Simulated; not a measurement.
# RbNbO3, r2SCAN: a self-consistent calculation at fixed positions

Program: an electronic-structure code (development build), plane waves with its own PAW datasets. The cell is disordered. It was generated, and needn't be a real material.

## Input

Lengths are in Å, energies in eV and positions fractional. Keys for the starting density, mixing and convergence are left out.

```yaml
crystal:
  lattice:
    - [3.841907, 0.278241, -0.28198]
    - [-0.078296, 4.430459, -0.259251]
    - [-0.47551, 0.414299, 4.207921]
  atoms:
    - { symbol: Rb, position: [0.548946, 0.294791, 0.390693] }
    - { symbol: Nb, position: [0.300191, 0.780487, 0.82972] }
    - { symbol: O, position: [0.124445, 0.305462, 0.781157] }
    - { symbol: O, position: [0.031291, 0.985321, 0.192454] }
    - { symbol: O, position: [0.90181, 0.508583, 0.995783] }
kpoints:
  mp_grid: { grid: [5, 4, 4], shift: [0.0, 0.0, 0.0] }
magnetization:
  spin_polarized: false
scf:
  occupations: { method: tetrahedron }
  lower_state_search: "off"
hamiltonian:
  pseudopotentials: { kind: paw }
  xc: r2scan
basis:
  ecutwfc: 500
```

## Result

- Free energy: -9541.0880 eV per cell, -1908.2176 eV per atom (its zero depends on the PAW datasets)
- Valence electrons: 40
- k-points at the start of the run: 42
- Spin: not polarised

Electrons near each atom are the smooth valence density's integral over a sphere (radii in Å: Rb 1.40, Nb 1.40, O 0.95). The spheres may overlap, only waves up to 11 Å⁻¹ are summed, and the values aren't ionic charges.

| Atom | Electrons |
|---|---|
| Rb 1 | 7.68 |
| Nb 2 | 10.98 |
| O 3 | 5.61 |
| O 4 | 5.52 |
| O 5 | 5.54 |

Long-wave Fourier components of the smooth valence density, as the integral over the cell of the density times exp(-iG·r), in electrons:

| h k l | d, Å | Re | Im |
|---|---|---|---|
| 0 1 0 | 4.425 | -1.65 | -1.03 |
| 0 0 1 | 4.182 | 7.68 | 4.19 |
| 1 0 0 | 3.793 | 4.99 | -7.82 |
| 0 1 1 | 3.123 | -5.68 | 2.22 |
| 1 0 -1 | 3.100 | -0.87 | -2.27 |
| 1 1 0 | 2.980 | 4.88 | -4.36 |
| 0 1 -1 | 2.963 | 2.19 | 9.76 |
| 1 -1 0 | 2.789 | -3.52 | -3.17 |
| 1 0 1 | 2.588 | 13.9 | -2.28 |
| 1 1 -1 | 2.558 | -6.90 | -1.85 |
| 1 -1 -1 | 2.520 | 3.14 | 7.26 |
| 1 1 1 | 2.315 | 3.19 | -8.87 |
| 0 2 0 | 2.212 | -2.26 | 5.43 |
| 1 -1 1 | 2.162 | -8.68 | -5.10 |

This state isn't known to be the ground state.
